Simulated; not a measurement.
# Gd4In2Ge4, a composed functional: a self-consistent calculation at fixed positions

Program: an electronic-structure code (development build), plane waves with its own PAW datasets. The cell is strained, with displaced atoms. It was generated, and needn't be a real material.

## Input

Lengths are in Å, energies in eV and positions fractional. Keys for the starting density, mixing and convergence are left out.

```yaml
crystal:
  lattice:
    - [7.124788, -0.056211, -0.133352]
    - [-0.056211, 7.650079, -0.153825]
    - [-0.076849, -0.088648, 4.222341]
  atoms:
    - { symbol: Gd, position: [0.195538, 0.686862, 0.51155] }
    - { symbol: Gd, position: [0.330123, 0.191851, 0.42424] }
    - { symbol: Gd, position: [0.807499, 0.320662, 0.443032] }
    - { symbol: Gd, position: [0.67643, 0.807041, 0.461956] }
    - { symbol: In, position: [0.939682, 0.045902, 0.051072] }
    - { symbol: In, position: [0.527448, 0.459941, 0.036479] }
    - { symbol: Ge, position: [0.378118, 0.889119, 0.988264] }
    - { symbol: Ge, position: [0.165359, 0.394073, 0.962924] }
    - { symbol: Ge, position: [0.592764, 0.072542, 0.000586] }
    - { symbol: Ge, position: [0.881642, 0.633308, 0.021519] }
kpoints:
  mp_grid: { grid: [3, 3, 4], shift: [0.0, 0.5, 0.5] }
magnetization:
  spin_polarized: false
scf:
  occupations: { method: fermi_dirac }
  lower_state_search: standard
hamiltonian:
  pseudopotentials: { kind: paw }
  xc: { exchange: r2scan, correlation: pbe }
basis:
  ecutwfc: 500
```

## Result

- Free energy: -65785.3484 eV per cell, -6578.5348 eV per atom (its zero depends on the PAW datasets)
- Energy extrapolated to zero smearing: -65785.1191 eV per cell
- Valence electrons: 154
- k-points at the start of the run: 18
- Spin: not polarised

Electrons near each atom are the smooth valence density's integral over a sphere (radii in Å: Gd 1.40, In 1.40, Ge 1.40). The spheres may overlap, only waves up to 11 Å⁻¹ are summed, and the values aren't ionic charges.

| Atom | Electrons |
|---|---|
| Gd 1 | 15.88 |
| Gd 2 | 15.97 |
| Gd 3 | 15.91 |
| Gd 4 | 15.95 |
| In 5 | 11.57 |
| In 6 | 11.59 |
| Ge 7 | 13.50 |
| Ge 8 | 13.10 |
| Ge 9 | 13.64 |
| Ge 10 | 13.05 |

Long-wave Fourier components of the smooth valence density, as its integral over the cell times exp(-iG·r), in electrons:

| h k l | d, Å | Re | Im |
|---|---|---|---|
| 0 1 0 | 7.644 | 0.87 | -1.64 |
| 1 0 0 | 7.120 | -8.56 | 2.21 |
| 1 -1 0 | 5.253 | -14.3 | 1.90 |
| 1 1 0 | 5.168 | -18.0 | 5.56 |
| 0 0 1 | 4.218 | 13.2 | -16.4 |
| 0 2 0 | 3.822 | -9.81 | 2.01 |
| 0 1 -1 | 3.759 | 10.5 | -0.09 |
| 1 0 -1 | 3.690 | -9.62 | -1.00 |
| 0 1 1 | 3.630 | -2.63 | -5.35 |
| 1 0 1 | 3.571 | 5.65 | 2.61 |
| 2 0 0 | 3.560 | -17.2 | 6.07 |
| 1 -2 0 | 3.391 | -2.90 | 14.4 |
| 1 1 -1 | 3.360 | -2.18 | 4.03 |
| 1 2 0 | 3.345 | -5.28 | -6.74 |

This state isn't known to be the ground state.
